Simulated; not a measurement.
# DyF6As, r2SCAN: a self-consistent calculation at fixed positions

Program: an electronic-structure code (development build), plane waves with its own PAW datasets. The cell is a known structure type with other elements put in, at an estimated volume. It was generated, and needn't be a real material.

## Input

Lengths are in Å, energies in eV and positions fractional. Keys for the starting density, mixing and convergence are left out.

```yaml
crystal:
  lattice:
    - [0.0, 3.955183, 3.955183]
    - [3.955183, 0.0, 3.955183]
    - [3.955183, 3.955183, 0.0]
  atoms:
    - { symbol: Dy, position: [0.5, 0.5, 0.5] }
    - { symbol: F, position: [0.7971, 0.2029, 0.2029] }
    - { symbol: F, position: [0.2029, 0.7971, 0.2029] }
    - { symbol: F, position: [0.2029, 0.7971, 0.7971] }
    - { symbol: F, position: [0.7971, 0.2029, 0.7971] }
    - { symbol: F, position: [0.2029, 0.2029, 0.7971] }
    - { symbol: F, position: [0.7971, 0.7971, 0.2029] }
    - { symbol: As, position: [0.0, 0.0, 0.0] }
kpoints:
  mp_grid: { grid: [4, 4, 4], shift: [0.0, 0.0, 0.0] }
magnetization:
  spin_polarized: false
scf:
  occupations: { method: fermi_dirac, width: 0.011 }
  lower_state_search: standard
hamiltonian:
  pseudopotentials: { kind: paw }
  xc: r2scan
basis:
  ecutwfc: 500
```

## Result

- Free energy: -20334.5045 eV per cell, -2541.8131 eV per atom (its zero depends on the PAW datasets)
- Energy extrapolated to zero smearing: -20334.4927 eV per cell
- Valence electrons: 77
- k-points at the start of the run: 36 (the crystal's symmetry wasn't imposed)
- Spin: not polarised

Electrons near each atom are the smooth valence density's integral over a sphere (radii in Å: Dy 1.40, F 0.96, As 1.40). The spheres may overlap, only waves up to 11 Å⁻¹ are summed, and the values aren't ionic charges.

| Atom | Electrons |
|---|---|
| Dy 1 | 17.95 |
| F 2 | 6.97 |
| F 3 | 6.97 |
| F 4 | 6.97 |
| F 5 | 6.97 |
| F 6 | 6.97 |
| F 7 | 6.97 |
| As 8 | 21.06 |

Long-wave Fourier components of the smooth valence density, as its integral over the cell times exp(-iG·r), in electrons:

| h k l | d, Å | Re | Im |
|---|---|---|---|
| 0 0 1 | 4.567 | 7.03 | 0.00 |
| 0 1 0 | 4.567 | 7.03 | 0.00 |
| 1 0 0 | 4.567 | 7.03 | 0.00 |
| 1 1 1 | 4.567 | 7.03 | 0.00 |
| 0 1 1 | 3.955 | 40.3 | 0.00 |
| 1 0 1 | 3.955 | 40.3 | 0.00 |
| 1 1 0 | 3.955 | 40.3 | 0.00 |
| 0 1 -1 | 2.797 | 14.6 | 0.00 |
| 1 0 -1 | 2.797 | 14.6 | 0.00 |
| 1 1 2 | 2.797 | 14.6 | 0.00 |
| 1 2 1 | 2.797 | 14.6 | 0.00 |
| 1 -1 0 | 2.797 | 14.6 | 0.00 |
| 2 1 1 | 2.797 | 14.6 | 0.00 |
| 0 1 2 | 2.385 | -4.25 | 0.00 |

This state isn't known to be the ground state.
